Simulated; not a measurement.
# Ta2, r2SCAN: a self-consistent calculation at fixed positions

Program: an electronic-structure code (development build), plane waves with its own PAW datasets. The cell is a known structure type with other elements put in, at an estimated volume. It was generated, and needn't be a real material.

## Input

Lengths are in Å, energies in eV and positions fractional. Keys for the starting density, mixing and convergence are left out.

```yaml
crystal:
  lattice:
    - [2.953186, 0.0, 0.0]
    - [-1.476593, 2.557535, 0.0]
    - [0.0, 0.0, 4.600505]
  atoms:
    - { symbol: Ta, position: [0.33333, 0.66667, 0.25] }
    - { symbol: Ta, position: [0.66666, 0.33333, 0.75] }
kpoints:
  mp_grid: { grid: [7, 7, 4], shift: [0.0, 0.0, 0.5] }
magnetization:
  spin_polarized: false
scf:
  occupations: { method: cold, width: 0.0694 }
  lower_state_search: "off"
hamiltonian:
  pseudopotentials: { kind: paw }
  xc: r2scan
basis:
  ecutwfc: 500
```

## Result

- Free energy: -19887.7791 eV per cell, -9943.8895 eV per atom (its zero depends on the PAW datasets)
- Energy extrapolated to zero smearing: -19887.7792 eV per cell
- Valence electrons: 26
- k-points at the start of the run: 16
- Spin: not polarised

Electrons near each atom are the smooth valence density's integral over a sphere (radii in Å: Ta 1.40). The spheres may overlap, only waves up to 11 Å⁻¹ are summed, and the values aren't ionic charges.

| Atom | Electrons |
|---|---|
| Ta 1 | 11.45 |
| Ta 2 | 11.45 |

Long-wave Fourier components of the smooth valence density, as its integral over the cell times exp(-iG·r), in electrons:

| h k l | d, Å | Re | Im |
|---|---|---|---|
| 0 1 0 | 2.558 | -5.36 | 0.00 |
| 1 0 0 | 2.558 | -5.36 | 0.00 |
| 1 -1 0 | 2.558 | -5.36 | 0.00 |
| 0 0 2 | 2.300 | -8.85 | 0.00 |
| 0 1 1 | 2.235 | 7.32 | 0.00 |
| 0 1 -1 | 2.235 | -7.32 | 0.00 |
| 1 0 1 | 2.235 | -7.32 | 0.00 |
| 1 0 -1 | 2.235 | 7.32 | 0.00 |
| 1 -1 1 | 2.235 | 7.32 | 0.00 |
| 1 -1 -1 | 2.235 | -7.32 | 0.00 |
| 0 1 2 | 1.710 | 2.45 | 0.00 |
| 0 1 -2 | 1.710 | 2.45 | 0.00 |
| 1 0 2 | 1.710 | 2.45 | 0.00 |
| 1 0 -2 | 1.710 | 2.45 | 0.00 |

This state isn't known to be the ground state.
